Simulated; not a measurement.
# NiCl2, a composed functional: a self-consistent calculation at fixed positions

Program: an electronic-structure code (development build), plane waves with its own PAW datasets. The cell is a known structure type with other elements put in, at an estimated volume. It was generated, and needn't be a real material.

## Input

Lengths are in Å, energies in eV and positions fractional. Keys for the starting density, mixing and convergence are left out.

```yaml
crystal:
  lattice:
    - [1.77254248, 3.07013124, 0.0]
    - [-1.77254248, 3.07013124, 0.0]
    - [0.0, 0.0, 5.71315305]
  atoms:
    - { symbol: Ni, position: [0.0, 0.0, 0.0], spin: 2.0 }
    - { symbol: Cl, position: [0.33333, 0.33334, 0.2492] }
    - { symbol: Cl, position: [0.66667, 0.66666, 0.7508] }
kpoints:
  mp_grid: { grid: [6, 6, 3], shift: [0, 0, 0] }
magnetization:
  spin_polarized: true
scf:
  occupations: { method: fermi_dirac }
hamiltonian:
  pseudopotentials: { kind: paw }
  xc:
    exchange: pbe
    correlation: pbe
    exx: { coeff: 0.147, omega: 0.137 }
basis:
  ecutwfc: 420
```

## Result

- Free energy: -8000.9374 eV per cell, -2666.9791 eV per atom (its zero depends on the PAW datasets)
- Energy extrapolated to zero smearing: -8000.9374 eV per cell
- Valence electrons: 32
- k-points at the start of the run: 17
- Spin: collinear
- Total spin moment of the cell: about 2.0 μB

Electrons near each atom are the smooth valence density's integral over a sphere (radii in Å: Ni 1.38, Cl 1.28). The spheres may overlap, only waves up to 11 Å⁻¹ are summed, and the values aren't ionic charges. The spin moments are the program's own, from other spheres that don't overlap.

| Atom | Electrons | Spin moment, μB |
|---|---|---|
| Ni 1 | 17.02 | 1.64 |
| Cl 2 | 6.22 | 0.16 |
| Cl 3 | 6.22 | 0.16 |

Long-wave Fourier components of the smooth valence density, as the integral over the cell of the density times exp(-iG·r), in electrons:

| h k l | d, Å | Re | Im |
|---|---|---|---|
| 0 0 1 | 5.713 | 16.3 | 0.00 |
| 0 1 0 | 3.070 | 9.96 | 0.00 |
| 1 0 0 | 3.070 | 9.96 | 0.00 |
| 1 1 0 | 3.070 | 9.96 | 0.00 |
| 0 0 2 | 2.857 | 6.67 | 0.00 |
| 0 1 1 | 2.704 | 7.58 | 0.00 |
| 0 1 -1 | 2.704 | 17.8 | 0.00 |
| 1 0 1 | 2.704 | 7.58 | 0.00 |
| 1 0 -1 | 2.704 | 17.8 | 0.00 |
| 1 1 1 | 2.704 | 17.8 | 0.00 |
| 1 1 -1 | 2.704 | 7.58 | 0.00 |
| 0 1 2 | 2.091 | 12.4 | 0.00 |
| 0 1 -2 | 2.091 | 12.5 | 0.00 |
| 1 0 2 | 2.091 | 12.4 | 0.00 |

This state isn't known to be the ground state.
